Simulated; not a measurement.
# Os, a composed functional: a self-consistent calculation at fixed positions

Program: an electronic-structure code (development build), plane waves with its own PAW datasets. The system is an isolated atom, molecule or cluster in a periodic box.

## Input

Lengths are in Å, energies in eV and positions fractional. Keys for the starting density, mixing and convergence are left out.

```yaml
crystal:
  lattice:
    - [11.200623, 0.0, 0.0]
    - [0.0, 10.699376, 0.0]
    - [0.0, 0.0, 9.621152]
  atoms:
    - { symbol: Os, position: [0.583043, 0.818306, 0.378407] }
kpoints:
  mp_grid: { grid: [1, 1, 1], shift: [0.0, 0.0, 0.0] }
magnetization:
  spin_polarized: false
scf:
  occupations: { method: fermi_dirac, width: 0.0244 }
  lower_state_search: "off"
hamiltonian:
  pseudopotentials: { kind: paw }
  xc:
    exchange: { pbe: { weight: 1.0, kappa: 0.479, mu: 0.2447 } }
    correlation: pbe
basis:
  ecutwfc: 420
```

## Result

- Free energy: -11390.8222 eV per cell, -11390.8222 eV per atom (its zero depends on the PAW datasets)
- Energy extrapolated to zero smearing: -11390.7343 eV per cell
- Valence electrons: 16
- k-points at the start of the run: 1
- Spin: not polarised

Electrons near each atom are the smooth valence density's integral over a sphere (radii in Å: Os 1.40). The spheres may overlap, only waves up to 11 Å⁻¹ are summed, and the values aren't ionic charges.

| Atom | Electrons |
|---|---|
| Os 1 | 14.02 |

Long-wave Fourier components of the smooth valence density, as its integral over the cell times exp(-iG·r), in electrons:

| h k l | d, Å | Re | Im |
|---|---|---|---|
| 1 0 0 | 11.201 | -13.2 | 7.59 |
| 0 1 0 | 10.699 | 6.31 | 13.8 |
| 0 0 1 | 9.621 | -10.8 | -10.4 |
| 1 1 0 | 7.737 | -11.8 | -8.39 |
| 1 -1 0 | 7.737 | 1.34 | 14.4 |
| 1 0 1 | 7.298 | 13.8 | 3.42 |
| 1 0 -1 | 7.298 | 4.01 | -13.7 |
| 0 1 1 | 7.154 | 4.67 | -13.4 |
| 0 1 -1 | 7.154 | -13.2 | -5.24 |
| 1 1 1 | 6.029 | 2.52 | 13.3 |
| 1 1 -1 | 6.029 | 13.4 | -1.95 |
| 1 -1 1 | 6.029 | 8.44 | -10.6 |
| 1 -1 -1 | 6.029 | -10.3 | -8.89 |
| 2 0 0 | 5.600 | 6.67 | -11.4 |

This state isn't known to be the ground state.
